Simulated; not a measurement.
# Rh3Zr3Sn3, a composed functional: a self-consistent calculation at fixed positions

Program: an electronic-structure code (development build), plane waves with its own PAW datasets. The cell is a known structure type with other elements put in, at an estimated volume. It was generated, and needn't be a real material.

## Input

Lengths are in Å, energies in eV and positions fractional. Keys for the starting density, mixing and convergence are left out.

```yaml
crystal:
  lattice:
    - [7.291937, 0.0, 0.0]
    - [-3.645969, 6.315007, 0.0]
    - [0.0, 0.0, 3.646965]
  atoms:
    - { symbol: Rh, position: [0.0, 0.0, 0.5] }
    - { symbol: Zr, position: [0.602, 0.0, 0.5] }
    - { symbol: Zr, position: [0.398, 0.398, 0.5] }
    - { symbol: Zr, position: [0.0, 0.602, 0.5] }
    - { symbol: Sn, position: [0.265, 0.0, 0.0] }
    - { symbol: Sn, position: [0.735, 0.735, 0.0] }
    - { symbol: Sn, position: [0.0, 0.265, 0.0] }
    - { symbol: Rh, position: [0.3333, 0.6667, 0.0] }
    - { symbol: Rh, position: [0.6667, 0.3333, 0.0] }
kpoints:
  mp_grid: { grid: [3, 3, 5], shift: [0.0, 0.0, 0.5] }
magnetization:
  spin_polarized: false
scf:
  occupations: { method: fermi_dirac }
  lower_state_search: "off"
hamiltonian:
  pseudopotentials: { kind: paw }
  xc: { exchange: r2scan, correlation: pbe }
basis:
  ecutwfc: 500
```

## Result

- Free energy: -49949.9558 eV per cell, -5549.9951 eV per atom (its zero depends on the PAW datasets)
- Energy extrapolated to zero smearing: -49949.9194 eV per cell
- Valence electrons: 129
- k-points at the start of the run: 12
- Spin: not polarised

Electrons near each atom are the smooth valence density's integral over a sphere (radii in Å: Rh 1.40, Zr 1.40, Sn 1.40). The spheres may overlap, only waves up to 11 Å⁻¹ are summed, and the values aren't ionic charges.

| Atom | Electrons |
|---|---|
| Rh 1 | 16.66 |
| Zr 2 | 9.94 |
| Zr 3 | 9.94 |
| Zr 4 | 9.94 |
| Sn 5 | 12.54 |
| Sn 6 | 12.54 |
| Sn 7 | 12.54 |
| Rh 8 | 16.47 |
| Rh 9 | 16.47 |

Long-wave Fourier components of the smooth valence density, as its integral over the cell times exp(-iG·r), in electrons:

| h k l | d, Å | Re | Im |
|---|---|---|---|
| 0 1 0 | 6.315 | 3.83 | 0.00 |
| 1 0 0 | 6.315 | 3.83 | 0.00 |
| 1 -1 0 | 6.315 | 3.81 | 0.00 |
| 0 0 1 | 3.647 | 19.3 | 0.00 |
| 1 1 0 | 3.646 | 16.7 | -5.19 |
| 1 -2 0 | 3.646 | 16.7 | -5.19 |
| 2 -1 0 | 3.646 | 16.7 | 5.19 |
| 0 1 1 | 3.158 | -11.8 | 0.00 |
| 0 1 -1 | 3.158 | -11.8 | 0.00 |
| 1 0 1 | 3.158 | -11.8 | 0.00 |
| 1 0 -1 | 3.158 | -11.8 | 0.00 |
| 1 -1 1 | 3.158 | -11.8 | 0.00 |
| 1 -1 -1 | 3.158 | -11.8 | 0.00 |
| 0 2 0 | 3.158 | 1.45 | 0.00 |

This state isn't known to be the ground state.
